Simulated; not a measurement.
# NiF3, PBE0: a self-consistent calculation at fixed positions

Program: an electronic-structure code (development build), plane waves with its own PAW datasets. The cell is a crystal's, with a point defect. It was generated, and needn't be a real material.

## Input

Lengths are in Å, energies in eV and positions fractional. Keys for the starting density, mixing and convergence are left out.

```yaml
crystal:
  lattice:
    - [4.00379, -0.024761, -0.031686]
    - [-0.024761, 3.974468, 0.012279]
    - [-0.031686, 0.012279, 3.991222]
  atoms:
    - { symbol: Ni, position: [0.523152, 0.497739, 0.507665] }
    - { symbol: F, position: [0.48229, 0.50552, 0.998963] }
    - { symbol: F, position: [0.988707, 0.495555, 0.492578] }
    - { symbol: F, position: [0.492958, 0.998599, 0.485944] }
kpoints:
  mp_grid: { grid: [3, 3, 3], shift: [0, 0, 0] }
magnetization:
  spin_polarized: false
scf:
  occupations: { method: fermi_dirac }
hamiltonian:
  pseudopotentials: { kind: paw }
  xc: pbe0
basis:
  ecutwfc: 420
```

## Result

The hybrid ran on the mesh above. Its free energy and density were then corrected to a 5×5×5 mesh, by adding the change that a PBE run showed between the two meshes.

- Free energy: -8259.2790 eV per cell, -2064.8198 eV per atom (its zero depends on the PAW datasets)
- Valence electrons: 39
- k-points at the start of the run: 14
- Spin: not polarised

Electrons near each atom are the smooth valence density's integral over a sphere (radii in Å: Ni 1.38, F 0.96). The spheres may overlap, only waves up to 11 Å⁻¹ are summed, and the values aren't ionic charges.

| Atom | Electrons |
|---|---|
| Ni 1 | 17.43 |
| F 2 | 6.65 |
| F 3 | 6.68 |
| F 4 | 6.65 |

Long-wave Fourier components of the smooth valence density, as its integral over the cell times exp(-iG·r), in electrons:

| h k l | d, Å | Re | Im |
|---|---|---|---|
| 1 0 0 | 4.003 | -20.6 | 1.65 |
| 0 0 1 | 3.991 | -20.7 | -0.08 |
| 0 1 0 | 3.974 | -20.7 | -0.11 |
| 1 0 -1 | 2.849 | 7.56 | -2.21 |
| 1 -1 0 | 2.838 | 7.36 | -1.75 |
| 0 1 1 | 2.825 | 7.56 | -0.42 |
| 0 1 -1 | 2.808 | 7.53 | 1.35 |
| 1 0 1 | 2.804 | 7.34 | -3.08 |
| 1 1 0 | 2.803 | 7.44 | -2.12 |
| 1 -1 -1 | 2.330 | 2.18 | 1.70 |
| 1 1 -1 | 2.301 | 2.11 | 1.38 |
| 1 -1 1 | 2.296 | 2.23 | 4.07 |
| 1 1 1 | 2.287 | 2.14 | 3.75 |
| 2 0 0 | 2.002 | 21.8 | -1.24 |

This state isn't known to be the ground state.
